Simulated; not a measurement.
# Se4Hg3Ta, a composed functional: a self-consistent calculation at fixed positions

Program: an electronic-structure code (development build), plane waves with its own PAW datasets. The cell is a known structure type with other elements put in, at an estimated volume. It was generated, and needn't be a real material.

## Input

Lengths are in Å, energies in eV and positions fractional. Keys for the starting density, mixing and convergence are left out.

```yaml
crystal:
  lattice:
    - [-3.873125, 3.873125, 3.873125]
    - [3.873125, -3.873125, 3.873125]
    - [3.873125, 3.873125, -3.873125]
  atoms:
    - { symbol: Se, position: [0.36, 0.36, 0.36] }
    - { symbol: Se, position: [0.64, 0.0, 0.0] }
    - { symbol: Se, position: [0.0, 0.0, 0.64] }
    - { symbol: Se, position: [0.0, 0.64, 0.0] }
    - { symbol: Hg, position: [0.0, 0.5, 0.5] }
    - { symbol: Hg, position: [0.5, 0.0, 0.5] }
    - { symbol: Hg, position: [0.5, 0.5, 0.0] }
    - { symbol: Ta, position: [0.0, 0.0, 0.0] }
kpoints:
  mp_grid: { grid: [2, 2, 2], shift: [0, 0, 0] }
magnetization:
  spin_polarized: false
scf:
  occupations: { method: fermi_dirac }
hamiltonian:
  pseudopotentials: { kind: paw }
  xc: { exchange: pbe, correlation: pbe, exx: { coeff: 0.12 } }
basis:
  ecutwfc: 420
```

## Result

The hybrid ran on the mesh above. Its free energy and density were then corrected to a 4×4×4 mesh, by adding the change that a PBE run showed between the two meshes.

- Free energy: -73251.5921 eV per cell, -9156.4490 eV per atom (its zero depends on the PAW datasets)
- Valence electrons: 137
- k-points at the start of the run: 3
- Spin: not polarised

Electrons near each atom are the smooth valence density's integral over a sphere (radii in Å: Se 1.40, Hg 1.40, Ta 1.40). The spheres may overlap, only waves up to 11 Å⁻¹ are summed, and the values aren't ionic charges.

| Atom | Electrons |
|---|---|
| Se 1 | 14.98 |
| Se 2 | 14.98 |
| Se 3 | 14.98 |
| Se 4 | 14.98 |
| Hg 5 | 18.42 |
| Hg 6 | 18.42 |
| Hg 7 | 18.42 |
| Ta 8 | 11.30 |

Long-wave Fourier components of the smooth valence density, as its integral over the cell times exp(-iG·r), in electrons:

| h k l | d, Å | Re | Im |
|---|---|---|---|
| 0 0 1 | 5.477 | 3.28 | 0.00 |
| 0 1 0 | 5.477 | 3.28 | 0.00 |
| 0 1 -1 | 5.477 | 3.28 | 0.00 |
| 1 0 0 | 5.477 | 3.28 | 0.00 |
| 1 0 -1 | 5.477 | 3.28 | 0.00 |
| 1 -1 0 | 5.477 | 3.28 | 0.00 |
| 1 1 -1 | 3.873 | 21.0 | 0.00 |
| 1 -1 1 | 3.873 | 21.0 | 0.00 |
| 1 -1 -1 | 3.873 | 21.0 | 0.00 |
| 0 1 1 | 3.162 | -11.4 | 28.4 |
| 0 1 -2 | 3.162 | -11.4 | 28.4 |
| 0 2 -1 | 3.162 | -11.4 | -28.4 |
| 1 0 1 | 3.162 | -11.4 | 28.4 |
| 1 0 -2 | 3.162 | -11.4 | 28.4 |

This state isn't known to be the ground state.
